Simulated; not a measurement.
# CoC2N2S2, r2SCAN: a self-consistent calculation at fixed positions

Program: an electronic-structure code (development build), plane waves with its own PAW datasets. The cell matches entry 4330304 of the Crystallography Open Database, at 1.019 times its volume per atom.

## Input

Lengths are in Å, energies in eV and positions fractional. Keys for the starting density, mixing and convergence are left out.

```yaml
crystal:
  lattice:
    - [5.33054424, 1.87397866, 0.0]
    - [5.33054424, -1.87397866, 0.0]
    - [1.6956583, 0.0, -5.96768008]
  atoms:
    - { symbol: Co, position: [0.0, 0.0, 0.0] }
    - { symbol: C, position: [0.76443, 0.76443, 0.78138] }
    - { symbol: C, position: [0.23557, 0.23557, 0.21862] }
    - { symbol: "N", position: [0.86195, 0.86195, 0.82706] }
    - { symbol: "N", position: [0.13805, 0.13805, 0.17294] }
    - { symbol: S, position: [0.61852, 0.61852, 0.73194] }
    - { symbol: S, position: [0.38148, 0.38148, 0.26806] }
kpoints:
  mp_grid: { grid: [5, 5, 3], shift: [0.5, 0.5, 0.0] }
magnetization:
  spin_polarized: true
scf:
  occupations: { method: fermi_dirac }
hamiltonian:
  pseudopotentials: { kind: paw }
  xc: r2scan
basis:
  ecutwfc: 500
```

## Result

- Free energy: -8215.0690 eV per cell, -1173.5813 eV per atom (its zero depends on the PAW datasets)
- Energy extrapolated to zero smearing: -8215.0683 eV per cell
- Valence electrons: 47
- k-points at the start of the run: 24
- Spin: collinear
- Total spin moment of the cell: about 3.0 μB

Electrons near each atom are the smooth valence density's integral over a sphere (radii in Å: Co 1.39, C 1.06, N 1.02, S 1.32). The spheres may overlap, only waves up to 11 Å⁻¹ are summed, and the values aren't ionic charges. The spin moments are the program's own, from other spheres that don't overlap.

| Atom | Electrons | Spin moment, μB |
|---|---|---|
| Co 1 | 16.21 | 2.46 |
| C 2 | 4.88 | 0.00 |
| C 3 | 4.88 | 0.00 |
| N 4 | 5.40 | 0.03 |
| N 5 | 5.40 | 0.03 |
| S 6 | 5.64 | 0.05 |
| S 7 | 5.64 | 0.05 |

Long-wave Fourier components of the smooth valence density, as its integral over the cell times exp(-iG·r), in electrons:

| h k l | d, Å | Re | Im |
|---|---|---|---|
| 0 0 1 | 5.968 | 19.9 | 0.00 |
| 1 1 0 | 5.128 | 7.96 | 0.00 |
| 1 1 1 | 4.553 | 12.4 | 0.00 |
| 0 1 0 | 3.520 | 14.0 | 0.00 |
| 1 0 0 | 3.520 | 14.0 | 0.00 |
| 1 1 -1 | 3.451 | 12.7 | 0.00 |
| 0 1 1 | 3.165 | 2.33 | 0.00 |
| 1 0 1 | 3.165 | 2.33 | 0.00 |
| 0 0 2 | 2.984 | -0.26 | 0.00 |
| 1 1 2 | 2.954 | 9.70 | 0.00 |
| 0 1 -1 | 2.915 | 26.6 | 0.00 |
| 1 0 -1 | 2.915 | 26.6 | 0.00 |
| 2 2 1 | 2.631 | 13.9 | 0.00 |
| 2 2 0 | 2.564 | 5.23 | 0.00 |

This state isn't known to be the ground state.
